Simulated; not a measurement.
# Ti9Br4, r2SCAN: a self-consistent calculation at fixed positions

Program: an electronic-structure code (development build), plane waves with its own PAW datasets. The cell is a known structure type with other elements put in, at an estimated volume. It was generated, and needn't be a real material.

## Input

Lengths are in Å, energies in eV and positions fractional. Keys for the starting density, mixing and convergence are left out.

```yaml
crystal:
  lattice:
    - [0.0, 5.271745, 0.0]
    - [-9.292113, -2.635872, 6.0613]
    - [1.930969, 0.0, 6.0613]
  atoms:
    - { symbol: Ti, position: [0.7674, 0.5348, 0.8432] }
    - { symbol: Ti, position: [0.2326, 0.4652, 0.1568] }
    - { symbol: Br, position: [0.8495, 0.699, 0.214] }
    - { symbol: Br, position: [0.1505, 0.301, 0.786] }
    - { symbol: Ti, position: [0.9137, 0.8274, 0.6416] }
    - { symbol: Ti, position: [0.0863, 0.1726, 0.3584] }
    - { symbol: Ti, position: [0.5436, 0.0872, 0.6738] }
    - { symbol: Ti, position: [0.4564, 0.9128, 0.3262] }
    - { symbol: Br, position: [0.6147, 0.2294, 0.0642] }
    - { symbol: Br, position: [0.3853, 0.7706, 0.9358] }
    - { symbol: Ti, position: [0.692, 0.384, 0.472] }
    - { symbol: Ti, position: [0.308, 0.616, 0.528] }
    - { symbol: Ti, position: [0.0, 0.0, 0.0] }
kpoints:
  mp_grid: { grid: [4, 2, 3], shift: [0.5, 0.0, 0.0] }
magnetization:
  spin_polarized: false
scf:
  occupations: { method: methfessel_paxton, width: 0.0524 }
  lower_state_search: "off"
hamiltonian:
  pseudopotentials: { kind: paw }
  xc: r2scan
basis:
  ecutwfc: 500
```

## Result

- Free energy: -33697.1891 eV per cell, -2592.0915 eV per atom (its zero depends on the PAW datasets)
- Energy extrapolated to zero smearing: -33697.1894 eV per cell
- Valence electrons: 136
- k-points at the start of the run: 12
- Spin: not polarised

Electrons near each atom are the smooth valence density's integral over a sphere (radii in Å: Ti 1.40, Br 1.40). The spheres may overlap, only waves up to 11 Å⁻¹ are summed, and the values aren't ionic charges.

| Atom | Electrons |
|---|---|
| Ti 1 | 10.43 |
| Ti 2 | 10.43 |
| Br 3 | 6.00 |
| Br 4 | 6.00 |
| Ti 5 | 10.31 |
| Ti 6 | 10.31 |
| Ti 7 | 10.39 |
| Ti 8 | 10.39 |
| Br 9 | 6.00 |
| Br 10 | 6.00 |
| Ti 11 | 10.34 |
| Ti 12 | 10.34 |
| Ti 13 | 10.39 |

Long-wave Fourier components of the smooth valence density, as its integral over the cell times exp(-iG·r), in electrons:

| h k l | d, Å | Re | Im |
|---|---|---|---|
| 0 1 0 | 10.694 | -0.17 | 0.00 |
| 0 0 1 | 6.132 | -8.53 | 0.00 |
| 0 1 1 | 6.061 | -4.16 | 0.00 |
| 0 2 0 | 5.347 | 9.46 | 0.00 |
| 1 -1 0 | 5.119 | 1.20 | 0.00 |
| 1 0 0 | 5.119 | 1.20 | 0.00 |
| 0 1 -1 | 4.796 | 5.31 | 0.00 |
| 0 2 1 | 4.697 | 15.2 | 0.00 |
| 1 -2 0 | 4.239 | 2.39 | 0.00 |
| 1 1 0 | 4.239 | 2.39 | 0.00 |
| 1 0 1 | 4.059 | -4.42 | 0.00 |
| 1 -1 -1 | 4.059 | -4.43 | 0.00 |
| 1 -1 1 | 3.812 | 22.9 | 0.00 |
| 1 0 -1 | 3.812 | 22.9 | 0.00 |

This state isn't known to be the ground state.
